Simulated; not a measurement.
# Ag2Sb4Ce2, PBE: a self-consistent calculation at fixed positions

Program: an electronic-structure code (development build), plane waves with its own PAW datasets. The cell is a known structure type with other elements put in, then strained and with its atoms displaced. It was generated, and needn't be a real material.

## Input

Lengths are in Å, energies in eV and positions fractional. Keys for the starting density, mixing and convergence are left out.

```yaml
crystal:
  lattice:
    - [4.270814, 0.007942, -0.002472]
    - [0.007942, 4.273298, 0.009824]
    - [-0.006381, 0.025361, 11.078894]
  atoms:
    - { symbol: Ag, position: [0.744348, 0.222415, 0.996363] }
    - { symbol: Ag, position: [0.255509, 0.751505, 0.996945] }
    - { symbol: Sb, position: [0.243984, 0.259235, 0.173675] }
    - { symbol: Sb, position: [0.761973, 0.736922, 0.824407] }
    - { symbol: Ce, position: [0.246025, 0.270821, 0.73253] }
    - { symbol: Ce, position: [0.746751, 0.740534, 0.271846] }
    - { symbol: Sb, position: [0.775527, 0.271109, 0.481401] }
    - { symbol: Sb, position: [0.232219, 0.719492, 0.508214] }
kpoints:
  mp_grid: { grid: [4, 4, 2], shift: [0.5, 0.5, 0.5] }
magnetization:
  spin_polarized: false
scf:
  occupations: { method: fermi_dirac }
  lower_state_search: "off"
hamiltonian:
  pseudopotentials: { kind: paw }
  xc: pbe
basis:
  ecutwfc: 420
```

## Result

- Free energy: -54275.0706 eV per cell, -6784.3838 eV per atom (its zero depends on the PAW datasets)
- Energy extrapolated to zero smearing: -54274.8370 eV per cell
- Valence electrons: 122
- k-points at the start of the run: 16
- Spin: not polarised

Electrons near each atom are the smooth valence density's integral over a sphere (radii in Å: Ag 1.40, Sb 1.40, Ce 1.40). The spheres may overlap, only waves up to 11 Å⁻¹ are summed, and the values aren't ionic charges.

| Atom | Electrons |
|---|---|
| Ag 1 | 18.08 |
| Ag 2 | 18.08 |
| Sb 3 | 13.23 |
| Sb 4 | 13.27 |
| Ce 5 | 9.34 |
| Ce 6 | 9.35 |
| Sb 7 | 13.21 |
| Sb 8 | 13.20 |

Long-wave Fourier components of the smooth valence density, as its integral over the cell times exp(-iG·r), in electrons:

| h k l | d, Å | Re | Im |
|---|---|---|---|
| 0 0 1 | 11.079 | 18.5 | -0.05 |
| 0 0 2 | 5.539 | 26.3 | 3.31 |
| 0 1 0 | 4.273 | -3.81 | 0.17 |
| 1 0 0 | 4.271 | 3.28 | -0.08 |
| 0 1 1 | 3.993 | -2.20 | -0.66 |
| 1 0 -1 | 3.986 | 0.91 | -0.71 |
| 1 0 1 | 3.983 | -7.71 | 0.31 |
| 0 1 -1 | 3.981 | 13.5 | 0.54 |
| 0 0 3 | 3.693 | -7.23 | -0.70 |
| 0 1 2 | 3.391 | -14.0 | 0.07 |
| 1 0 -2 | 3.384 | 22.8 | -0.82 |
| 1 0 2 | 3.380 | -20.9 | 0.06 |
| 0 1 -2 | 3.376 | 16.4 | 0.30 |
| 1 1 0 | 3.026 | 15.3 | 2.41 |

This state isn't known to be the ground state.
